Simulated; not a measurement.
# As4Sn4, r2SCAN: a self-consistent calculation at fixed positions

Program: an electronic-structure code (development build), plane waves with its own PAW datasets. The cell is a known structure type with other elements put in, then strained and with its atoms displaced. It was generated, and needn't be a real material.

## Input

Lengths are in Å, energies in eV and positions fractional. Keys for the starting density, mixing and convergence are left out.

```yaml
crystal:
  lattice:
    - [6.516855, -0.03932, -0.066132]
    - [-0.025418, 4.004543, -0.020755]
    - [-0.070353, -0.034155, 6.63529]
  atoms:
    - { symbol: As, position: [0.010142, 0.246309, 0.192544] }
    - { symbol: As, position: [0.480791, 0.708592, 0.658179] }
    - { symbol: As, position: [0.521165, 0.189626, 0.318118] }
    - { symbol: As, position: [0.026299, 0.706975, 0.808148] }
    - { symbol: Sn, position: [0.196691, 0.184773, 0.602462] }
    - { symbol: Sn, position: [0.30787, 0.725944, 0.128552] }
    - { symbol: Sn, position: [0.687, 0.31298, 0.899258] }
    - { symbol: Sn, position: [0.73675, 0.762118, 0.428283] }
kpoints:
  mp_grid: { grid: [3, 5, 3], shift: [0.0, 0.0, 0.5] }
magnetization:
  spin_polarized: false
scf:
  occupations: { method: fermi_dirac }
  lower_state_search: "off"
hamiltonian:
  pseudopotentials: { kind: paw }
  xc: r2scan
basis:
  ecutwfc: 500
```

## Result

- Free energy: -43608.2445 eV per cell, -5451.0306 eV per atom (its zero depends on the PAW datasets)
- Energy extrapolated to zero smearing: -43608.1899 eV per cell
- Valence electrons: 116
- k-points at the start of the run: 23
- Spin: not polarised

Electrons near each atom are the smooth valence density's integral over a sphere (radii in Å: As 1.40, Sn 1.40). The spheres may overlap, only waves up to 11 Å⁻¹ are summed, and the values aren't ionic charges.

| Atom | Electrons |
|---|---|
| As 1 | 13.97 |
| As 2 | 14.42 |
| As 3 | 14.38 |
| As 4 | 14.12 |
| Sn 5 | 12.30 |
| Sn 6 | 12.28 |
| Sn 7 | 12.21 |
| Sn 8 | 12.60 |

Long-wave Fourier components of the smooth valence density, as its integral over the cell times exp(-iG·r), in electrons:

| h k l | d, Å | Re | Im |
|---|---|---|---|
| 0 0 1 | 6.634 | -5.88 | -0.60 |
| 1 0 0 | 6.515 | -5.97 | -2.44 |
| 1 0 -1 | 4.698 | 11.1 | -4.89 |
| 1 0 1 | 4.601 | 14.1 | 2.14 |
| 0 1 0 | 4.004 | -2.15 | 1.53 |
| 0 1 -1 | 3.444 | 9.60 | 4.54 |
| 1 -1 0 | 3.431 | -3.76 | 1.06 |
| 0 1 1 | 3.412 | -26.1 | -11.9 |
| 1 1 0 | 3.393 | 1.91 | -7.57 |
| 0 0 2 | 3.317 | -17.3 | -3.58 |
| 2 0 0 | 3.258 | 13.2 | -12.3 |
| 1 -1 -1 | 3.050 | -32.4 | -8.16 |
| 1 1 -1 | 3.045 | 23.0 | 0.61 |
| 1 -1 1 | 3.045 | -14.6 | -0.08 |

This state isn't known to be the ground state.
